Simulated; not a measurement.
# Cr2S8Se2, a composed functional: a self-consistent calculation at fixed positions

Program: an electronic-structure code (development build), plane waves with its own PAW datasets. The cell is a known structure type with other elements put in, then strained and with its atoms displaced. It was generated, and needn't be a real material.

## Input

Lengths are in Å, energies in eV and positions fractional. Keys for the starting density, mixing and convergence are left out.

```yaml
crystal:
  lattice:
    - [5.458792, 3.64617, 0.008391]
    - [5.528348, -3.750409, -0.017179]
    - [0.208543, -0.023563, -6.178967]
  atoms:
    - { symbol: Cr, position: [0.509776, 0.493171, 0.00624] }
    - { symbol: S, position: [0.88641, 0.373364, 0.850525] }
    - { symbol: S, position: [0.633774, 0.114776, 0.139973] }
    - { symbol: S, position: [0.365854, 0.844487, 0.805176] }
    - { symbol: S, position: [0.155915, 0.633586, 0.200478] }
    - { symbol: S, position: [0.659055, 0.606089, 0.302142] }
    - { symbol: S, position: [0.37854, 0.347559, 0.698983] }
    - { symbol: Cr, position: [0.001883, 0.995938, 0.005955] }
    - { symbol: Se, position: [0.547231, 0.043046, 0.834363] }
    - { symbol: Se, position: [0.961222, 0.433303, 0.159682] }
    - { symbol: S, position: [0.130997, 0.15435, 0.295164] }
    - { symbol: S, position: [0.852105, 0.88352, 0.697358] }
kpoints:
  mp_grid: { grid: [3, 3, 3], shift: [0.0, 0.5, 0.5] }
magnetization:
  spin_polarized: false
scf:
  occupations: { method: fermi_dirac }
  lower_state_search: "off"
hamiltonian:
  pseudopotentials: { kind: paw }
  xc: { exchange: r2scan, correlation: pbe }
basis:
  ecutwfc: 500
```

## Result

- Free energy: -24962.2635 eV per cell, -2080.1886 eV per atom (its zero depends on the PAW datasets)
- Energy extrapolated to zero smearing: -24962.0295 eV per cell
- Valence electrons: 108
- k-points at the start of the run: 14
- Spin: not polarised

Electrons near each atom are the smooth valence density's integral over a sphere (radii in Å: Cr 1.40, S 1.32, Se 1.40). The spheres may overlap, only waves up to 11 Å⁻¹ are summed, and the values aren't ionic charges.

| Atom | Electrons |
|---|---|
| Cr 1 | 13.34 |
| S 2 | 5.53 |
| S 3 | 5.54 |
| S 4 | 5.51 |
| S 5 | 5.43 |
| S 6 | 5.50 |
| S 7 | 5.47 |
| Cr 8 | 13.31 |
| Se 9 | 15.99 |
| Se 10 | 16.12 |
| S 11 | 5.68 |
| S 12 | 5.50 |

Long-wave Fourier components of the smooth valence density, as its integral over the cell times exp(-iG·r), in electrons:

| h k l | d, Å | Re | Im |
|---|---|---|---|
| 0 1 0 | 6.187 | 0.16 | -10.6 |
| 0 0 1 | 6.179 | 42.8 | -0.62 |
| 1 0 0 | 6.081 | 0.21 | 8.41 |
| 1 1 0 | 5.490 | 1.13 | -0.99 |
| 0 1 1 | 4.428 | -1.40 | 16.5 |
| 1 0 1 | 4.363 | -0.38 | -17.2 |
| 0 1 -1 | 4.318 | 2.00 | -27.7 |
| 1 0 -1 | 4.306 | 1.26 | 27.1 |
| 1 1 1 | 4.176 | -1.12 | -2.45 |
| 1 1 -1 | 4.035 | 25.9 | 0.62 |
| 1 -1 0 | 3.698 | -2.69 | 1.94 |
| 1 2 0 | 3.305 | -2.33 | 22.2 |
| 2 1 0 | 3.256 | 0.05 | -18.7 |
| 1 -1 -1 | 3.183 | -1.91 | 1.76 |

This state isn't known to be the ground state.
